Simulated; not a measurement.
# F3V2, a composed functional: a self-consistent calculation at fixed positions

Program: an electronic-structure code (development build), plane waves with its own PAW datasets. The cell is a crystal's, with a point defect. It was generated, and needn't be a real material.

## Input

Lengths are in Å, energies in eV and positions fractional. Keys for the starting density, mixing and convergence are left out.

```yaml
crystal:
  lattice:
    - [4.733872, 0.018533, 0.004498]
    - [0.018533, 4.826219, 0.028733]
    - [0.003029, 0.019352, 3.276947]
  atoms:
    - { symbol: F, position: [0.196949, 0.786485, 0.461011], spin: 0.0 }
    - { symbol: F, position: [0.727035, 0.693639, 0.034363], spin: 0.0 }
    - { symbol: F, position: [0.831574, 0.212072, 0.416851], spin: 0.0 }
    - { symbol: V, position: [0.981435, 0.03155, 0.996852], spin: 2.0 }
    - { symbol: V, position: [0.547946, 0.49619, 0.476351], spin: 2.0 }
kpoints:
  mp_grid: { grid: [2, 2, 3], shift: [0, 0, 0] }
magnetization:
  spin_polarized: true
scf:
  occupations: { method: fermi_dirac }
hamiltonian:
  pseudopotentials: { kind: paw }
  xc:
    exchange: pbe
    correlation: pbe
    exx: { coeff: 0.413, omega: 0.256 }
basis:
  ecutwfc: 420
```

## Result

The hybrid ran on the mesh above. Its free energy and density were then corrected to a 4×4×6 mesh, by adding the change that a PBE run showed between the two meshes.

- Free energy: -8249.8121 eV per cell, -1649.9624 eV per atom (its zero depends on the PAW datasets)
- Valence electrons: 47
- k-points at the start of the run: 8
- Spin: collinear
- Total spin moment of the cell: about 6.8 μB

Electrons near each atom are the smooth valence density's integral over a sphere (radii in Å: F 0.96, V 1.40). The spheres may overlap, only waves up to 11 Å⁻¹ are summed, and the values aren't ionic charges. The spin moments are the program's own, from other spheres that don't overlap.

| Atom | Electrons | Spin moment, μB |
|---|---|---|
| F 1 | 6.77 | 0.04 |
| F 2 | 6.84 | 0.05 |
| F 3 | 6.92 | 0.07 |
| V 4 | 12.38 | 2.04 |
| V 5 | 12.20 | 2.22 |

Long-wave Fourier components of the smooth valence density, as its integral over the cell times exp(-iG·r), in electrons:

| h k l | d, Å | Re | Im |
|---|---|---|---|
| 0 1 0 | 4.826 | 0.49 | 3.69 |
| 1 0 0 | 4.734 | 4.65 | 10.0 |
| 1 1 0 | 3.393 | 23.9 | -6.87 |
| 1 -1 0 | 3.366 | 13.6 | -0.51 |
| 0 0 1 | 3.277 | -4.78 | -6.68 |
| 0 1 1 | 2.726 | 11.2 | 3.66 |
| 1 0 1 | 2.696 | 13.0 | 4.19 |
| 0 1 -1 | 2.696 | 11.6 | 2.07 |
| 1 0 -1 | 2.692 | 7.89 | 4.76 |
| 0 2 0 | 2.413 | 1.45 | -5.61 |
| 1 1 1 | 2.368 | -13.5 | -3.60 |
| 2 0 0 | 2.367 | 1.86 | -2.53 |
| 1 -1 -1 | 2.356 | 11.0 | 2.20 |
| 1 1 -1 | 2.346 | -10.8 | 3.16 |

This state isn't known to be the ground state.
